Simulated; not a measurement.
# In, PBE: a self-consistent calculation at fixed positions

Program: an electronic-structure code (development build), plane waves with its own PAW datasets. The system is an isolated atom, molecule or cluster in a periodic box.

## Input

Lengths are in Å, energies in eV and positions fractional. Keys for the starting density, mixing and convergence are left out.

```yaml
crystal:
  lattice:
    - [9.562417, 0.0, 0.0]
    - [0.0, 9.606982, 0.0]
    - [0.0, 0.0, 9.384154]
  atoms:
    - { symbol: In, position: [0.761424, 0.701442, 0.559629] }
kpoints:
  mp_grid: { grid: [1, 1, 1], shift: [0.0, 0.0, 0.0] }
magnetization:
  spin_polarized: false
scf:
  occupations: { method: fermi_dirac }
  lower_state_search: "off"
hamiltonian:
  pseudopotentials: { kind: paw }
  xc: pbe
basis:
  ecutwfc: 420
```

## Result

- Free energy: -5595.5495 eV per cell, -5595.5495 eV per atom (its zero depends on the PAW datasets)
- Energy extrapolated to zero smearing: -5595.4144 eV per cell
- Valence electrons: 13
- k-points at the start of the run: 1
- Spin: not polarised

Electrons near each atom are the smooth valence density's integral over a sphere (radii in Å: In 1.40). The spheres may overlap, only waves up to 11 Å⁻¹ are summed, and the values aren't ionic charges.

| Atom | Electrons |
|---|---|
| In 1 | 11.24 |

Long-wave Fourier components of the smooth valence density, as its integral over the cell times exp(-iG·r), in electrons:

| h k l | d, Å | Re | Im |
|---|---|---|---|
| 0 1 0 | 9.607 | -3.64 | 11.6 |
| 1 0 0 | 9.562 | 0.87 | 12.1 |
| 0 0 1 | 9.384 | -11.2 | 4.42 |
| 1 1 0 | 6.777 | -11.0 | -2.62 |
| 1 -1 0 | 6.777 | 10.5 | -4.18 |
| 0 1 1 | 6.713 | -0.79 | -11.3 |
| 0 1 -1 | 6.713 | 7.12 | -8.81 |
| 1 0 1 | 6.698 | -4.89 | -10.2 |
| 1 0 -1 | 6.698 | 3.38 | -10.8 |
| 1 1 1 | 5.494 | 10.6 | -1.50 |
| 1 1 -1 | 5.494 | 8.76 | 6.09 |
| 1 -1 1 | 5.494 | -7.79 | 7.28 |
| 1 -1 -1 | 5.494 | -10.7 | 0.02 |
| 0 2 0 | 4.803 | -8.29 | -5.79 |

This state isn't known to be the ground state.
